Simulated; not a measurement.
# Er2P2O8, a composed functional: a self-consistent calculation at fixed positions

Program: an electronic-structure code (development build), plane waves with its own PAW datasets. The cell is strained, with displaced atoms. It was generated, and needn't be a real material.

## Input

Lengths are in Å, energies in eV and positions fractional. Keys for the starting density, mixing and convergence are left out.

```yaml
crystal:
  lattice:
    - [-3.412274, 3.440668, 2.985703]
    - [3.415012, -3.434063, 2.981286]
    - [3.431916, 3.453706, -2.978158]
  atoms:
    - { symbol: Er, position: [0.892098, 0.123721, 0.747196] }
    - { symbol: Er, position: [0.136128, 0.870619, 0.244838] }
    - { symbol: P, position: [0.625851, 0.366555, 0.227318] }
    - { symbol: P, position: [0.380935, 0.618315, 0.745262] }
    - { symbol: O, position: [0.274962, 0.220685, 0.08048] }
    - { symbol: O, position: [0.21728, 0.648972, 0.937183] }
    - { symbol: O, position: [0.621199, 0.191499, 0.409055] }
    - { symbol: O, position: [0.214523, 0.299864, 0.581074] }
    - { symbol: O, position: [0.705334, 0.784963, 0.921281] }
    - { symbol: O, position: [0.790296, 0.70913, 0.428171] }
    - { symbol: O, position: [0.384169, 0.803554, 0.579239] }
    - { symbol: O, position: [0.794043, 0.365865, 0.079497] }
kpoints:
  mp_grid: { grid: [4, 4, 4], shift: [0.5, 0.5, 0.0] }
magnetization:
  spin_polarized: false
scf:
  occupations: { method: fermi_dirac }
  lower_state_search: "off"
hamiltonian:
  pseudopotentials: { kind: paw }
  xc: { exchange: { rpw86: 0.11, slater: 0.89 }, correlation: pbe }
basis:
  ecutwfc: 420
```

## Result

- Free energy: -29496.5821 eV per cell, -2458.0485 eV per atom (its zero depends on the PAW datasets)
- Energy extrapolated to zero smearing: -29495.9250 eV per cell
- Valence electrons: 102
- k-points at the start of the run: 32
- Spin: not polarised

Electrons near each atom are the smooth valence density's integral over a sphere (radii in Å: Er 1.40, P 1.39, O 0.95). The spheres may overlap, only waves up to 11 Å⁻¹ are summed, and the values aren't ionic charges.

| Atom | Electrons |
|---|---|
| Er 1 | 20.11 |
| Er 2 | 20.12 |
| P 3 | 9.38 |
| P 4 | 9.86 |
| O 5 | 5.80 |
| O 6 | 5.79 |
| O 7 | 5.79 |
| O 8 | 5.97 |
| O 9 | 5.91 |
| O 10 | 5.81 |
| O 11 | 5.81 |
| O 12 | 5.97 |

Long-wave Fourier components of the smooth valence density, as its integral over the cell times exp(-iG·r), in electrons:

| h k l | d, Å | Re | Im |
|---|---|---|---|
| 0 0 1 | 4.872 | 0.92 | -0.59 |
| 1 -1 0 | 4.844 | 0.18 | 1.10 |
| 1 0 0 | 4.517 | 16.1 | -2.29 |
| 0 1 -1 | 4.507 | -16.9 | -0.08 |
| 0 1 0 | 4.500 | 16.8 | 0.76 |
| 1 0 -1 | 4.496 | 17.2 | -2.49 |
| 1 -1 1 | 3.447 | -43.4 | 3.52 |
| 1 -1 -1 | 3.423 | 42.7 | -5.14 |
| 1 1 -1 | 2.983 | 0.50 | -0.42 |
| 1 0 1 | 2.744 | -7.06 | 0.62 |
| 0 1 -2 | 2.739 | -8.08 | 0.88 |
| 0 1 1 | 2.734 | 7.07 | 0.72 |
| 2 -1 0 | 2.733 | -6.09 | 2.23 |
| 1 0 -2 | 2.730 | -6.96 | 2.58 |

This state isn't known to be the ground state.
